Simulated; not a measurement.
# O6Ba2P2, r2SCAN with spin-orbit coupling: a self-consistent calculation at fixed positions

Program: an electronic-structure code (development build), plane waves with its own PAW datasets. The cell is a known structure type with other elements put in, then strained and with its atoms displaced. It was generated, and needn't be a real material.

## Input

Lengths are in Å, energies in eV and positions fractional. Keys for the starting density, mixing and convergence are left out.

```yaml
crystal:
  lattice:
    - [4.270399, 0.055433, 0.018433]
    - [0.071107, 5.506091, -0.038172]
    - [-1.821656, -0.067771, 6.500204]
  atoms:
    - { symbol: O, position: [0.152772, 0.97819, 0.342643] }
    - { symbol: O, position: [0.805227, 0.522714, 0.651804] }
    - { symbol: O, position: [0.794276, 0.991014, 0.674135] }
    - { symbol: O, position: [0.21398, 0.507286, 0.324363] }
    - { symbol: O, position: [0.653022, 0.309394, 0.089148] }
    - { symbol: O, position: [0.357043, 0.740359, 0.881588] }
    - { symbol: Ba, position: [0.321512, 0.259676, 0.679473] }
    - { symbol: Ba, position: [0.665921, 0.736413, 0.320434] }
    - { symbol: P, position: [0.126834, 0.252971, 0.146963] }
    - { symbol: P, position: [0.970403, 0.719135, 0.906479] }
kpoints:
  mp_grid: { grid: [5, 3, 3], shift: [0.0, 0.5, 0.5] }
magnetization:
  noncollinear: true
  spin_orbit: true
scf:
  occupations: { method: cold, width: 0.0742 }
hamiltonian:
  pseudopotentials: { kind: paw_fr }
  xc: r2scan
basis:
  ecutwfc: 500
```

## Result

- Free energy: -16830.4877 eV per cell, -1683.0488 eV per atom (its zero depends on the PAW datasets)
- Energy extrapolated to zero smearing: -16830.4874 eV per cell
- Valence electrons: 66
- k-points at the start of the run: 23
- Spin: spinor wavefunctions, with every site's spin moment under 0.01 μB

Electrons near each atom are the smooth valence density's integral over a sphere (radii in Å: O 0.95, Ba 1.40, P 1.39). The spheres may overlap, only waves up to 11 Å⁻¹ are summed, and the values aren't ionic charges.

| Atom | Electrons |
|---|---|
| O 1 | 5.56 |
| O 2 | 5.58 |
| O 3 | 5.48 |
| O 4 | 5.69 |
| O 5 | 5.50 |
| O 6 | 5.65 |
| Ba 7 | 7.44 |
| Ba 8 | 7.53 |
| P 9 | 4.64 |
| P 10 | 4.80 |

Long-wave Fourier components of the smooth valence density, as its integral over the cell times exp(-iG·r), in electrons:

| h k l | d, Å | Re | Im |
|---|---|---|---|
| 0 0 1 | 6.508 | -3.72 | -0.23 |
| 0 1 0 | 5.504 | -4.10 | 2.52 |
| 0 1 -1 | 4.231 | -2.28 | -2.17 |
| 0 1 1 | 4.174 | -1.50 | 0.69 |
| 1 0 0 | 4.116 | 0.37 | -0.76 |
| 1 0 -1 | 3.990 | 1.17 | 0.72 |
| 1 1 0 | 3.331 | 0.60 | 0.09 |
| 1 1 -1 | 3.276 | 10.5 | 2.02 |
| 1 -1 0 | 3.263 | 4.00 | -0.92 |
| 0 0 2 | 3.254 | -11.3 | 0.20 |
| 1 -1 -1 | 3.187 | -8.73 | 1.02 |
| 1 0 1 | 3.124 | -9.42 | -1.34 |
| 1 0 -2 | 2.964 | -16.9 | 1.58 |
| 0 1 -2 | 2.818 | 14.1 | -3.09 |

A later search on this cell and these settings reached a lower state, so the state above isn't the ground state.
